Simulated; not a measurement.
# Cs2Si4, PBE: a self-consistent calculation at fixed positions

Program: an electronic-structure code (development build), plane waves with its own PAW datasets. The cell is a known structure type with other elements put in, at an estimated volume. It was generated, and needn't be a real material.

## Input

Lengths are in Å, energies in eV and positions fractional. Keys for the starting density, mixing and convergence are left out.

```yaml
crystal:
  lattice:
    - [0.0, 4.337685, 0.0]
    - [4.337685, 0.0, 0.0]
    - [2.168842, 2.168842, -7.508584]
  atoms:
    - { symbol: Cs, position: [0.0, 0.0, 0.0] }
    - { symbol: Cs, position: [0.75, 0.25, 0.5] }
    - { symbol: Si, position: [0.417, 0.417, 0.166] }
    - { symbol: Si, position: [0.167, 0.667, 0.666] }
    - { symbol: Si, position: [0.333, 0.833, 0.334] }
    - { symbol: Si, position: [0.583, 0.583, 0.834] }
kpoints:
  mp_grid: { grid: [4, 4, 3], shift: [0.5, 0.5, 0.5] }
magnetization:
  spin_polarized: false
scf:
  occupations: { method: gaussian, width: 0.0324 }
  lower_state_search: "off"
hamiltonian:
  pseudopotentials: { kind: paw }
  xc: pbe
basis:
  ecutwfc: 420
```

## Result

- Free energy: -13880.2895 eV per cell, -2313.3816 eV per atom (its zero depends on the PAW datasets)
- Energy extrapolated to zero smearing: -13880.2857 eV per cell
- Valence electrons: 34
- k-points at the start of the run: 16
- Spin: not polarised

Electrons near each atom are the smooth valence density's integral over a sphere (radii in Å: Cs 1.40, Si 1.40). The spheres may overlap, only waves up to 11 Å⁻¹ are summed, and the values aren't ionic charges.

| Atom | Electrons |
|---|---|
| Cs 1 | 6.80 |
| Cs 2 | 6.80 |
| Si 3 | 3.25 |
| Si 4 | 3.25 |
| Si 5 | 3.25 |
| Si 6 | 3.25 |

Long-wave Fourier components of the smooth valence density, as its integral over the cell times exp(-iG·r), in electrons:

| h k l | d, Å | Re | Im |
|---|---|---|---|
| 0 1 0 | 4.167 | 1.37 | -1.37 |
| 0 1 1 | 4.167 | 1.38 | 1.38 |
| 1 0 0 | 4.167 | 1.37 | 1.37 |
| 1 0 1 | 4.167 | 1.38 | -1.38 |
| 0 0 2 | 3.754 | 5.12 | 0.00 |
| 0 1 2 | 3.278 | 3.43 | -3.43 |
| 0 1 -1 | 3.278 | 3.42 | 3.42 |
| 1 0 2 | 3.278 | 3.43 | 3.43 |
| 1 0 -1 | 3.278 | 3.42 | -3.42 |
| 1 1 0 | 2.839 | 7.10 | 0.00 |
| 1 1 2 | 2.839 | 7.08 | 0.00 |
| 1 -1 1 | 2.839 | 7.10 | 0.00 |
| 1 -1 -1 | 2.839 | 7.10 | 0.00 |
| 0 1 -2 | 2.469 | 2.63 | -2.63 |

This state isn't known to be the ground state.
